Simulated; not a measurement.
# La4Si4, PBE: a self-consistent calculation at fixed positions

Program: an electronic-structure code (development build), plane waves with its own PAW datasets. The cell matches entry 2310388 of the Crystallography Open Database, at 0.973 times its volume per atom.

## Input

Lengths are in Å, energies in eV and positions fractional. Keys for the starting density, mixing and convergence are left out.

```yaml
crystal:
  lattice:
    - [8.302834, 0.0, 0.0]
    - [0.0, 3.953259, 0.0]
    - [0.0, 0.0, 5.964566]
  atoms:
    - { symbol: La, position: [0.1801, 0.25, 0.1136] }
    - { symbol: La, position: [0.3199, 0.75, 0.6136] }
    - { symbol: La, position: [0.6801, 0.25, 0.3864] }
    - { symbol: La, position: [0.8199, 0.75, 0.8864] }
    - { symbol: Si, position: [0.0303, 0.25, 0.6087] }
    - { symbol: Si, position: [0.4697, 0.75, 0.1087] }
    - { symbol: Si, position: [0.5303, 0.25, 0.8913] }
    - { symbol: Si, position: [0.9697, 0.75, 0.3913] }
kpoints:
  mp_grid: { grid: [2, 5, 3], shift: [0.5, 0.0, 0.5] }
magnetization:
  spin_polarized: false
scf:
  occupations: { method: fermi_dirac }
  lower_state_search: "off"
hamiltonian:
  pseudopotentials: { kind: paw }
  xc: pbe
basis:
  ecutwfc: 420
```

## Result

- Free energy: -27549.4926 eV per cell, -3443.6866 eV per atom (its zero depends on the PAW datasets)
- Energy extrapolated to zero smearing: -27549.3659 eV per cell
- Valence electrons: 60
- k-points at the start of the run: 6
- Spin: not polarised

Electrons near each atom are the smooth valence density's integral over a sphere (radii in Å: La 1.40, Si 1.40). The spheres may overlap, only waves up to 11 Å⁻¹ are summed, and the values aren't ionic charges.

| Atom | Electrons |
|---|---|
| La 1 | 8.28 |
| La 2 | 8.28 |
| La 3 | 8.28 |
| La 4 | 8.28 |
| Si 5 | 3.47 |
| Si 6 | 3.47 |
| Si 7 | 3.47 |
| Si 8 | 3.47 |

Long-wave Fourier components of the smooth valence density, as its integral over the cell times exp(-iG·r), in electrons:

| h k l | d, Å | Re | Im |
|---|---|---|---|
| 1 0 1 | 4.844 | 1.50 | 0.00 |
| 1 0 -1 | 4.844 | 1.50 | 0.00 |
| 2 0 0 | 4.151 | -8.07 | 0.00 |
| 2 0 1 | 3.407 | -8.44 | 0.00 |
| 2 0 -1 | 3.407 | 8.44 | 0.00 |
| 0 1 1 | 3.295 | -8.42 | 0.00 |
| 0 1 -1 | 3.295 | 8.42 | 0.00 |
| 1 1 1 | 3.063 | -10.6 | 0.00 |
| 1 1 -1 | 3.063 | -10.6 | 0.00 |
| 1 -1 1 | 3.063 | 10.6 | 0.00 |
| 1 -1 -1 | 3.063 | 10.6 | 0.00 |
| 0 0 2 | 2.982 | 2.86 | 0.00 |
| 2 1 0 | 2.863 | -12.7 | 0.00 |
| 2 -1 0 | 2.863 | 12.7 | 0.00 |

This state isn't known to be the ground state.
